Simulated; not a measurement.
# As4Se8Na4, r2SCAN: a self-consistent calculation at fixed positions

Program: an electronic-structure code (development build), plane waves with its own PAW datasets. The cell is a known structure type with other elements put in, then strained and with its atoms displaced. It was generated, and needn't be a real material.

## Input

Lengths are in Å, energies in eV and positions fractional. Keys for the starting density, mixing and convergence are left out.

```yaml
crystal:
  lattice:
    - [5.871519, -0.020101, -0.077012]
    - [-0.038732, 11.662731, -0.093236]
    - [-0.360927, -0.045024, 5.695367]
  atoms:
    - { symbol: As, position: [0.465398, 0.138842, 0.770701] }
    - { symbol: As, position: [0.54392, 0.642001, 0.74505] }
    - { symbol: As, position: [0.534325, 0.853862, 0.220058] }
    - { symbol: As, position: [0.46273, 0.352613, 0.275339] }
    - { symbol: Se, position: [0.526565, 0.157209, 0.363463] }
    - { symbol: Se, position: [0.471318, 0.662086, 0.118617] }
    - { symbol: Se, position: [0.477982, 0.842432, 0.64346] }
    - { symbol: Se, position: [0.531325, 0.340226, 0.862812] }
    - { symbol: Na, position: [0.994874, 0.126374, 0.267415] }
    - { symbol: Na, position: [0.989728, 0.628512, 0.224333] }
    - { symbol: Na, position: [0.993635, 0.880335, 0.707137] }
    - { symbol: Na, position: [0.013312, 0.383823, 0.758654] }
    - { symbol: Se, position: [0.080432, 0.374002, 0.290925] }
    - { symbol: Se, position: [0.903573, 0.871705, 0.226807] }
    - { symbol: Se, position: [0.925224, 0.622354, 0.727168] }
    - { symbol: Se, position: [0.091656, 0.124431, 0.762635] }
kpoints:
  mp_grid: { grid: [3, 2, 3], shift: [0.5, 0.5, 0.0] }
magnetization:
  spin_polarized: false
scf:
  occupations: { method: fermi_dirac }
  lower_state_search: "off"
hamiltonian:
  pseudopotentials: { kind: paw }
  xc: r2scan
basis:
  ecutwfc: 500
```

## Result

- Free energy: -69246.8079 eV per cell, -4327.9255 eV per atom (its zero depends on the PAW datasets)
- Energy extrapolated to zero smearing: -69246.8075 eV per cell
- Valence electrons: 224
- k-points at the start of the run: 9
- Spin: not polarised

Electrons near each atom are the smooth valence density's integral over a sphere (radii in Å: As 1.40, Se 1.40, Na 1.40). The spheres may overlap, only waves up to 11 Å⁻¹ are summed, and the values aren't ionic charges.

| Atom | Electrons |
|---|---|
| As 1 | 14.19 |
| As 2 | 14.27 |
| As 3 | 14.25 |
| As 4 | 14.13 |
| Se 5 | 15.16 |
| Se 6 | 15.32 |
| Se 7 | 15.08 |
| Se 8 | 15.10 |
| Na 9 | 8.27 |
| Na 10 | 8.27 |
| Na 11 | 8.29 |
| Na 12 | 8.29 |
| Se 13 | 15.17 |
| Se 14 | 15.27 |
| Se 15 | 15.19 |
| Se 16 | 15.24 |

Long-wave Fourier components of the smooth valence density, as the integral over the cell of the density times exp(-iG·r), in electrons:

| h k l | d, Å | Re | Im |
|---|---|---|---|
| 0 1 0 | 11.661 | 0.54 | 0.48 |
| 1 0 0 | 5.855 | -25.9 | 1.47 |
| 0 2 0 | 5.831 | -35.1 | -0.35 |
| 0 0 1 | 5.690 | -0.54 | 2.13 |
| 1 -1 0 | 5.249 | 20.3 | 0.42 |
| 1 1 0 | 5.216 | -24.9 | 0.39 |
| 0 1 -1 | 5.146 | -12.3 | 5.98 |
| 0 1 1 | 5.081 | -13.6 | 3.95 |
| 1 0 -1 | 4.246 | -8.30 | 2.24 |
| 1 -2 0 | 4.148 | 33.4 | -0.10 |
| 1 2 0 | 4.115 | 31.0 | -0.84 |
| 0 2 -1 | 4.106 | -33.9 | -8.07 |
| 0 2 1 | 4.040 | 30.1 | 0.49 |
| 1 1 -1 | 3.998 | -11.1 | -2.05 |

This state isn't known to be the ground state.
